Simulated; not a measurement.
# Ag2Ge2Ca, r2SCANh: a self-consistent calculation at fixed positions

Program: an electronic-structure code (development build), plane waves with its own PAW datasets. The cell is strained, with displaced atoms. It was generated, and needn't be a real material.

## Input

Lengths are in Å, energies in eV and positions fractional. Keys for the starting density, mixing and convergence are left out.

```yaml
crystal:
  lattice:
    - [0.050436, 4.163812, -0.004974]
    - [4.338192, 0.050436, -0.012893]
    - [2.210586, 2.113402, -5.430859]
  atoms:
    - { symbol: Ag, position: [0.775049, 0.243103, 0.498745] }
    - { symbol: Ag, position: [0.235306, 0.74192, 0.512987] }
    - { symbol: Ge, position: [0.351158, 0.437022, 0.199805] }
    - { symbol: Ge, position: [0.616575, 0.679243, 0.776842] }
    - { symbol: Ca, position: [0.024805, 0.99149, 0.997906] }
kpoints:
  mp_grid: { grid: [3, 3, 2], shift: [0, 0, 0] }
magnetization:
  spin_polarized: false
scf:
  occupations: { method: fermi_dirac }
hamiltonian:
  pseudopotentials: { kind: paw }
  xc: r2scanh
basis:
  ecutwfc: 500
```

## Result

The hybrid ran on the mesh above. Its free energy and density were then corrected to a 5×5×4 mesh, by adding the change that an r2SCAN run showed between the two meshes.

- Free energy: -25634.8596 eV per cell, -5126.9719 eV per atom (its zero depends on the PAW datasets)
- Valence electrons: 76
- k-points at the start of the run: 10
- Spin: not polarised

Electrons near each atom are the smooth valence density's integral over a sphere (radii in Å: Ag 1.40, Ge 1.40, Ca 1.40). The spheres may overlap, only waves up to 11 Å⁻¹ are summed, and the values aren't ionic charges.

| Atom | Electrons |
|---|---|
| Ag 1 | 18.27 |
| Ag 2 | 18.24 |
| Ge 3 | 13.19 |
| Ge 4 | 13.30 |
| Ca 5 | 8.43 |

Long-wave Fourier components of the smooth valence density, as its integral over the cell times exp(-iG·r), in electrons:

| h k l | d, Å | Re | Im |
|---|---|---|---|
| 0 0 1 | 5.422 | -19.2 | 1.76 |
| 0 1 1 | 4.035 | -12.5 | 5.91 |
| 0 1 0 | 4.019 | -8.39 | 6.17 |
| 1 0 1 | 3.889 | -14.8 | -4.17 |
| 1 0 0 | 3.884 | -4.43 | -2.70 |
| 1 1 1 | 3.040 | -1.39 | -3.51 |
| 1 -1 0 | 2.968 | -2.37 | 9.49 |
| 0 1 2 | 2.785 | 13.0 | -0.91 |
| 0 1 -1 | 2.769 | 14.6 | -3.57 |
| 1 0 2 | 2.732 | 10.3 | 0.36 |
| 1 0 -1 | 2.726 | 11.3 | -0.59 |
| 0 0 2 | 2.711 | 12.3 | -3.96 |
| 1 1 2 | 2.658 | 36.5 | -2.75 |
| 1 1 0 | 2.645 | 27.2 | -0.07 |

This state isn't known to be the ground state.
